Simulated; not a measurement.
# B6Ni3Sc2, a composed functional: a self-consistent calculation at fixed positions

Program: an electronic-structure code (development build), plane waves with its own PAW datasets. The cell is a known structure type with other elements put in, then strained and with its atoms displaced. It was generated, and needn't be a real material.

## Input

Lengths are in Å, energies in eV and positions fractional. Keys for the starting density, mixing and convergence are left out.

```yaml
crystal:
  lattice:
    - [3.818781, 4.305259, 0.002135]
    - [3.847397, -4.330573, 0.06095]
    - [-0.028434, 0.023451, -3.457898]
  atoms:
    - { symbol: B, position: [0.365509, 0.051448, 0.554057] }
    - { symbol: B, position: [0.639458, 0.907094, 0.450906] }
    - { symbol: B, position: [0.052811, 0.379566, 0.558493] }
    - { symbol: B, position: [0.899647, 0.63952, 0.500406] }
    - { symbol: Ni, position: [0.007502, 0.002883, 0.552743] }
    - { symbol: B, position: [0.372501, 0.366696, 0.462144] }
    - { symbol: B, position: [0.634012, 0.627392, 0.412051] }
    - { symbol: Ni, position: [0.218087, 0.154488, 0.987495] }
    - { symbol: Ni, position: [0.785911, 0.774741, 0.980006] }
    - { symbol: Sc, position: [0.299054, 0.713797, 0.015296] }
    - { symbol: Sc, position: [0.758949, 0.269617, 0.990435] }
kpoints:
  mp_grid: { grid: [3, 3, 5], shift: [0.0, 0.0, 0.5] }
magnetization:
  spin_polarized: false
scf:
  occupations: { method: fermi_dirac }
  lower_state_search: "off"
hamiltonian:
  pseudopotentials: { kind: paw }
  xc: { exchange: b88, correlation: pbe }
basis:
  ecutwfc: 420
```

## Result

- Free energy: -22766.8712 eV per cell, -2069.7156 eV per atom (its zero depends on the PAW datasets)
- Energy extrapolated to zero smearing: -22766.8002 eV per cell
- Valence electrons: 94
- k-points at the start of the run: 23
- Spin: not polarised

Electrons near each atom are the smooth valence density's integral over a sphere (radii in Å: B 1.15, Ni 1.38, Sc 1.40). The spheres may overlap, only waves up to 11 Å⁻¹ are summed, and the values aren't ionic charges.

| Atom | Electrons |
|---|---|
| B 1 | 3.18 |
| B 2 | 3.20 |
| B 3 | 2.91 |
| B 4 | 3.34 |
| Ni 5 | 18.57 |
| B 6 | 2.86 |
| B 7 | 3.60 |
| Ni 8 | 18.54 |
| Ni 9 | 18.62 |
| Sc 10 | 9.58 |
| Sc 11 | 9.60 |

Long-wave Fourier components of the smooth valence density, as its integral over the cell times exp(-iG·r), in electrons:

| h k l | d, Å | Re | Im |
|---|---|---|---|
| 0 1 0 | 5.751 | 23.0 | 2.96 |
| 1 0 0 | 5.714 | 19.0 | 0.34 |
| 1 -1 0 | 4.317 | 32.3 | -4.23 |
| 1 1 0 | 3.833 | -1.66 | -8.96 |
| 0 0 1 | 3.457 | 19.7 | 6.77 |
| 0 1 -1 | 2.991 | -5.32 | -4.03 |
| 1 0 -1 | 2.962 | -7.34 | -6.10 |
| 1 0 1 | 2.954 | -7.69 | 6.78 |
| 0 1 1 | 2.936 | -2.70 | 7.68 |
| 0 2 0 | 2.876 | -14.2 | -9.67 |
| 2 0 0 | 2.857 | -21.0 | 4.01 |
| 1 -1 1 | 2.717 | 2.07 | 2.80 |
| 1 -2 0 | 2.700 | 27.4 | -7.93 |
| 2 -1 0 | 2.689 | 15.8 | -2.72 |

This state isn't known to be the ground state.
